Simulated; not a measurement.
# Ru, PBE: a self-consistent calculation at fixed positions

Program: an electronic-structure code (development build), plane waves with its own PAW datasets. The system is an isolated atom, molecule or cluster in a periodic box.

## Input

Lengths are in Å, energies in eV and positions fractional. Keys for the starting density, mixing and convergence are left out.

```yaml
crystal:
  lattice:
    - [6.086941, 0.0, 0.0]
    - [0.0, 7.148705, 0.0]
    - [0.0, 0.0, 8.502245]
  atoms:
    - { symbol: Ru, position: [0.211765, 0.542937, 0.797781] }
kpoints:
  mp_grid: { grid: [1, 1, 1], shift: [0.0, 0.0, 0.0] }
magnetization:
  spin_polarized: false
scf:
  occupations: { method: fermi_dirac }
  lower_state_search: "off"
hamiltonian:
  pseudopotentials: { kind: paw }
  xc: pbe
basis:
  ecutwfc: 420
```

## Result

- Free energy: -5870.5800 eV per cell, -5870.5800 eV per atom (its zero depends on the PAW datasets)
- Energy extrapolated to zero smearing: -5870.2405 eV per cell
- Valence electrons: 16
- k-points at the start of the run: 1
- Spin: not polarised

Electrons near each atom are the smooth valence density's integral over a sphere (radii in Å: Ru 1.40). The spheres may overlap, only waves up to 11 Å⁻¹ are summed, and the values aren't ionic charges.

| Atom | Electrons |
|---|---|
| Ru 1 | 14.54 |

Long-wave Fourier components of the smooth valence density, as its integral over the cell times exp(-iG·r), in electrons:

| h k l | d, Å | Re | Im |
|---|---|---|---|
| 0 0 1 | 8.502 | 4.40 | 14.2 |
| 0 1 0 | 7.149 | -13.9 | 3.85 |
| 1 0 0 | 6.087 | 3.30 | -13.5 |
| 0 1 1 | 5.472 | -7.29 | -11.4 |
| 0 1 -1 | 5.472 | -0.41 | 13.5 |
| 1 0 1 | 4.949 | 13.0 | -0.78 |
| 1 0 -1 | 4.949 | -11.2 | -6.69 |
| 1 1 0 | 4.635 | 0.37 | 12.7 |
| 1 -1 0 | 4.635 | -6.19 | 11.1 |
| 0 0 2 | 4.251 | -10.1 | 6.94 |
| 1 1 1 | 4.069 | -11.3 | 3.87 |
| 1 1 -1 | 4.069 | 11.5 | 3.19 |
| 1 -1 1 | 4.069 | -11.7 | -2.49 |
| 1 -1 -1 | 4.069 | 8.24 | 8.66 |

This state isn't known to be the ground state.
